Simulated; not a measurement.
# K2PtO2, r2SCAN with spin-orbit coupling: a self-consistent calculation at fixed positions

Program: an electronic-structure code (development build), plane waves with its own PAW datasets. The cell is a known structure type with other elements put in, then strained and with its atoms displaced. It was generated, and needn't be a real material.

## Input

Lengths are in Å, energies in eV and positions fractional. Keys for the starting density, mixing and convergence are left out.

```yaml
crystal:
  lattice:
    - [0.055285, 4.021854, -0.013285]
    - [3.976564, 0.055285, 0.055391]
    - [1.925972, 2.060144, -6.40739]
  atoms:
    - { symbol: K, position: [0.687784, 0.632386, 0.678057] }
    - { symbol: K, position: [0.364791, 0.361038, 0.316737] }
    - { symbol: Pt, position: [0.99872, 0.027263, 0.975602] }
    - { symbol: O, position: [0.891772, 0.809427, 0.276198] }
    - { symbol: O, position: [0.140189, 0.08118, 0.718475] }
kpoints:
  mp_grid: { grid: [5, 5, 3], shift: [0.5, 0.0, 0.0] }
magnetization:
  noncollinear: true
  spin_orbit: true
scf:
  occupations: { method: fermi_dirac }
hamiltonian:
  pseudopotentials: { kind: paw_fr }
  xc: r2scan
basis:
  ecutwfc: 500
```

## Result

- Free energy: -16732.2809 eV per cell, -3346.4562 eV per atom (its zero depends on the PAW datasets)
- Energy extrapolated to zero smearing: -16732.2084 eV per cell
- Valence electrons: 48
- k-points at the start of the run: 38
- Spin: spinor wavefunctions, with every site's spin moment under 0.01 μB

Electrons near each atom are the smooth valence density's integral over a sphere (radii in Å: K 1.40, Pt 1.40, O 0.95). The spheres may overlap, only waves up to 11 Å⁻¹ are summed, and the values aren't ionic charges.

| Atom | Electrons |
|---|---|
| K 1 | 7.88 |
| K 2 | 7.88 |
| Pt 3 | 17.67 |
| O 4 | 5.60 |
| O 5 | 5.87 |

Long-wave Fourier components of the smooth valence density, as its integral over the cell times exp(-iG·r), in electrons:

| h k l | d, Å | Re | Im |
|---|---|---|---|
| 0 0 1 | 6.426 | 7.29 | 2.19 |
| 1 0 1 | 3.845 | 11.9 | 2.56 |
| 1 0 0 | 3.829 | 13.8 | 0.49 |
| 0 1 0 | 3.827 | 11.0 | -0.11 |
| 0 1 1 | 3.767 | 13.8 | 1.74 |
| 0 0 2 | 3.213 | -4.65 | 3.06 |
| 0 1 -1 | 2.955 | 12.3 | -5.87 |
| 1 0 2 | 2.942 | 11.7 | 2.54 |
| 1 0 -1 | 2.921 | 12.8 | -2.41 |
| 0 1 2 | 2.874 | 12.8 | -0.99 |
| 1 1 1 | 2.867 | 28.0 | 0.91 |
| 1 -1 0 | 2.788 | 26.5 | -3.62 |
| 1 1 0 | 2.633 | 5.99 | -1.30 |
| 1 1 2 | 2.603 | 1.99 | 1.19 |

A later search on this cell and these settings reached a lower state, so the state above isn't the ground state.
